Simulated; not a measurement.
# Li2Gd2Ag4, PBE +U: a self-consistent calculation at fixed positions

Program: an electronic-structure code (development build), plane waves with its own PAW datasets. The cell is a known structure type with other elements put in, at an estimated volume. It was generated, and needn't be a real material.

## Input

Lengths are in Å, energies in eV and positions fractional. Keys for the starting density, mixing and convergence are left out.

```yaml
crystal:
  lattice:
    - [1.91314289, 3.31365698, 0.0]
    - [-3.82628577, 6.62731396, 0.0]
    - [-1.91314289, 1.104549, 6.31644946]
  atoms:
    - { symbol: Li, position: [0.0, 0.0, 0.0] }
    - { symbol: Li, position: [0.0, 0.5, 0.0] }
    - { symbol: Gd, position: [0.5, 0.0, 0.5] }
    - { symbol: Gd, position: [0.5, 0.5, 0.5] }
    - { symbol: Ag, position: [0.24332, 0.25668, 0.72996] }
    - { symbol: Ag, position: [0.24332, 0.75668, 0.72996] }
    - { symbol: Ag, position: [0.75668, 0.24332, 0.27004] }
    - { symbol: Ag, position: [0.75668, 0.74332, 0.27004] }
kpoints:
  mp_grid: { grid: [6, 3, 3], shift: [0.0, 0.5, 0.5] }
magnetization:
  spin_polarized: true
scf:
  occupations: { method: fermi_dirac }
hamiltonian:
  pseudopotentials: { kind: paw }
  xc: pbe
  hubbard:
    projectors: all-electron-ortho-atomic
    sites: [{ species: Gd, l: f, u_eff: 2.43 }]
basis:
  ecutwfc: 420
```

## Result

- Free energy: -49432.5090 eV per cell, -6179.0636 eV per atom (its zero depends on the PAW datasets)
- Energy extrapolated to zero smearing: -49432.4318 eV per cell
- Valence electrons: 118
- k-points at the start of the run: 28 (the crystal's symmetry wasn't imposed)
- Spin: collinear
- Total spin moment of the cell: about 15.1 μB

Electrons near each atom are the smooth valence density's integral over a sphere (radii in Å: Li 1.40, Gd 1.40, Ag 1.40). The spheres may overlap, only waves up to 11 Å⁻¹ are summed, and the values aren't ionic charges. The spin moments are the program's own, from other spheres that don't overlap.

| Atom | Electrons | Spin moment, μB |
|---|---|---|
| Li 1 | 2.66 | 0.02 |
| Li 2 | 2.66 | 0.02 |
| Gd 3 | 16.09 | 7.02 |
| Gd 4 | 16.09 | 7.02 |
| Ag 5 | 18.29 | 0.03 |
| Ag 6 | 18.29 | 0.03 |
| Ag 7 | 18.29 | 0.03 |
| Ag 8 | 18.29 | 0.03 |

Long-wave Fourier components of the smooth valence density, as its integral over the cell times exp(-iG·r), in electrons:

| h k l | d, Å | Re | Im |
|---|---|---|---|
| 0 0 1 | 6.316 | -34.5 | 0.00 |
| 1 0 0 | 3.264 | -16.1 | 0.00 |
| 0 2 1 | 3.264 | -16.1 | 0.00 |
| 1 2 0 | 3.264 | -16.1 | 0.00 |
| 0 0 2 | 3.158 | -25.0 | 0.00 |
| 1 0 -1 | 3.128 | -26.4 | 0.00 |
| 0 2 0 | 3.128 | -26.5 | 0.00 |
| 1 2 1 | 3.128 | -26.4 | 0.00 |
| 1 0 1 | 2.715 | 68.2 | 0.00 |
| 0 2 2 | 2.715 | 68.2 | 0.00 |
| 1 2 -1 | 2.715 | 68.2 | 0.00 |
| 1 0 -2 | 2.495 | -4.94 | 0.00 |
| 0 2 -1 | 2.495 | -4.94 | 0.00 |
| 1 2 2 | 2.495 | -4.94 | 0.00 |

This state isn't known to be the ground state.
